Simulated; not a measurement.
# Ga4Se5, PBEsol: a self-consistent calculation at fixed positions

Program: an electronic-structure code (development build), plane waves with its own PAW datasets. The cell is a crystal's, with a point defect. It was generated, and needn't be a real material.

## Input

Lengths are in Å, energies in eV and positions fractional. Keys for the starting density, mixing and convergence are left out.

```yaml
crystal:
  lattice:
    - [0.250153, 6.731125, -0.053396]
    - [5.557373, -3.148327, 0.015166]
    - [3.730772, 0.192307, -6.454498]
  atoms:
    - { symbol: Ga, position: [0.427465, 0.041529, 0.867199] }
    - { symbol: Ga, position: [0.646178, 0.110954, 0.321354] }
    - { symbol: Ga, position: [0.127816, 0.393563, 0.897271] }
    - { symbol: Ga, position: [0.251663, 0.41439, 0.394063] }
    - { symbol: Se, position: [0.113426, 0.988411, 0.997624] }
    - { symbol: Se, position: [0.886256, 0.004654, 0.5358] }
    - { symbol: Se, position: [0.265058, 0.73792, 0.460174] }
    - { symbol: Se, position: [0.777117, 0.36257, 0.995723] }
    - { symbol: Se, position: [0.567771, 0.378216, 0.532324] }
kpoints:
  mp_grid: { grid: [3, 4, 3], shift: [0.0, 0.5, 0.0] }
magnetization:
  spin_polarized: false
scf:
  occupations: { method: fermi_dirac }
  lower_state_search: "off"
hamiltonian:
  pseudopotentials: { kind: paw }
  xc: pbesol
basis:
  ecutwfc: 420
```

## Result

- Free energy: -42094.0573 eV per cell, -4677.1175 eV per atom (its zero depends on the PAW datasets)
- Energy extrapolated to zero smearing: -42094.0419 eV per cell
- Valence electrons: 132
- k-points at the start of the run: 18
- Spin: not polarised

Electrons near each atom are the smooth valence density's integral over a sphere (radii in Å: Ga 1.40, Se 1.40). The spheres may overlap, only waves up to 11 Å⁻¹ are summed, and the values aren't ionic charges.

| Atom | Electrons |
|---|---|
| Ga 1 | 12.30 |
| Ga 2 | 12.37 |
| Ga 3 | 11.95 |
| Ga 4 | 12.09 |
| Se 5 | 15.26 |
| Se 6 | 14.96 |
| Se 7 | 15.09 |
| Se 8 | 15.23 |
| Se 9 | 15.04 |

Long-wave Fourier components of the smooth valence density, as its integral over the cell times exp(-iG·r), in electrons:

| h k l | d, Å | Re | Im |
|---|---|---|---|
| 0 0 1 | 6.446 | -10.6 | 1.15 |
| 1 0 0 | 5.697 | 0.28 | -9.84 |
| 0 1 1 | 5.430 | 8.35 | -10.8 |
| 1 -1 0 | 5.400 | -15.0 | -2.33 |
| 1 0 1 | 5.108 | 21.3 | 2.25 |
| 0 1 0 | 4.908 | 8.66 | -27.9 |
| 1 -1 -1 | 4.809 | -18.1 | -25.6 |
| 1 0 -1 | 3.742 | 14.0 | -4.47 |
| 1 -1 1 | 3.689 | -1.81 | -12.7 |
| 0 1 2 | 3.665 | 5.79 | -7.04 |
| 1 1 1 | 3.406 | -12.3 | -46.3 |
| 2 -1 0 | 3.358 | 31.9 | 14.1 |
| 1 0 2 | 3.262 | 38.1 | -9.85 |
| 0 0 2 | 3.223 | 51.6 | 31.7 |

This state isn't known to be the ground state.
